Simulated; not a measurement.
# Er2S2Rb2, revPBE0: a self-consistent calculation at fixed positions

Program: an electronic-structure code (development build), plane waves with its own PAW datasets. The cell is a known structure type with other elements put in, at an estimated volume. It was generated, and needn't be a real material.

## Input

Lengths are in Å, energies in eV and positions fractional. Keys for the starting density, mixing and convergence are left out.

```yaml
crystal:
  lattice:
    - [4.617516, 0.0, 0.0]
    - [0.0, 4.617516, 0.0]
    - [0.0, 0.0, 7.57235]
  atoms:
    - { symbol: Er, position: [0.0, 0.0, 0.0] }
    - { symbol: Er, position: [0.5, 0.5, 0.0] }
    - { symbol: S, position: [0.0, 0.5, 0.1798] }
    - { symbol: S, position: [0.5, 0.0, 0.8202] }
    - { symbol: Rb, position: [0.0, 0.5, 0.6576] }
    - { symbol: Rb, position: [0.5, 0.0, 0.3424] }
kpoints:
  mp_grid: { grid: [2, 2, 2], shift: [0, 0, 0] }
magnetization:
  spin_polarized: false
scf:
  occupations: { method: fermi_dirac }
hamiltonian:
  pseudopotentials: { kind: paw }
  xc: revpbe0
basis:
  ecutwfc: 420
```

## Result

The hybrid ran on the mesh above. Its free energy and density were then corrected to a 4×4×3 mesh, by adding the change that a revPBE run showed between the two meshes.

- Free energy: -32536.7017 eV per cell, -5422.7836 eV per atom (its zero depends on the PAW datasets)
- Valence electrons: 74
- k-points at the start of the run: 6
- Spin: not polarised

Electrons near each atom are the smooth valence density's integral over a sphere (radii in Å: Er 1.40, S 1.32, Rb 1.40). The spheres may overlap, only waves up to 11 Å⁻¹ are summed, and the values aren't ionic charges.

| Atom | Electrons |
|---|---|
| Er 1 | 20.35 |
| Er 2 | 20.35 |
| S 3 | 5.50 |
| S 4 | 5.50 |
| Rb 5 | 7.51 |
| Rb 6 | 7.51 |

Long-wave Fourier components of the smooth valence density, as its integral over the cell times exp(-iG·r), in electrons:

| h k l | d, Å | Re | Im |
|---|---|---|---|
| 0 0 1 | 7.572 | 36.9 | 0.00 |
| 0 1 1 | 3.942 | 0.00 | -2.17 |
| 0 1 -1 | 3.942 | 0.00 | 2.17 |
| 1 0 1 | 3.942 | 0.00 | 2.17 |
| 1 0 -1 | 3.942 | 0.00 | -2.17 |
| 0 0 2 | 3.786 | 24.4 | 0.00 |
| 1 1 0 | 3.265 | 15.4 | 0.00 |
| 1 -1 0 | 3.265 | 15.4 | 0.00 |
| 1 1 1 | 2.998 | 31.7 | 0.00 |
| 1 1 -1 | 2.998 | 31.7 | 0.00 |
| 1 -1 1 | 2.998 | 31.7 | 0.00 |
| 1 -1 -1 | 2.998 | 31.7 | 0.00 |
| 0 1 2 | 2.928 | 0.00 | 11.3 |
| 0 1 -2 | 2.928 | 0.00 | -11.3 |

This state isn't known to be the ground state.
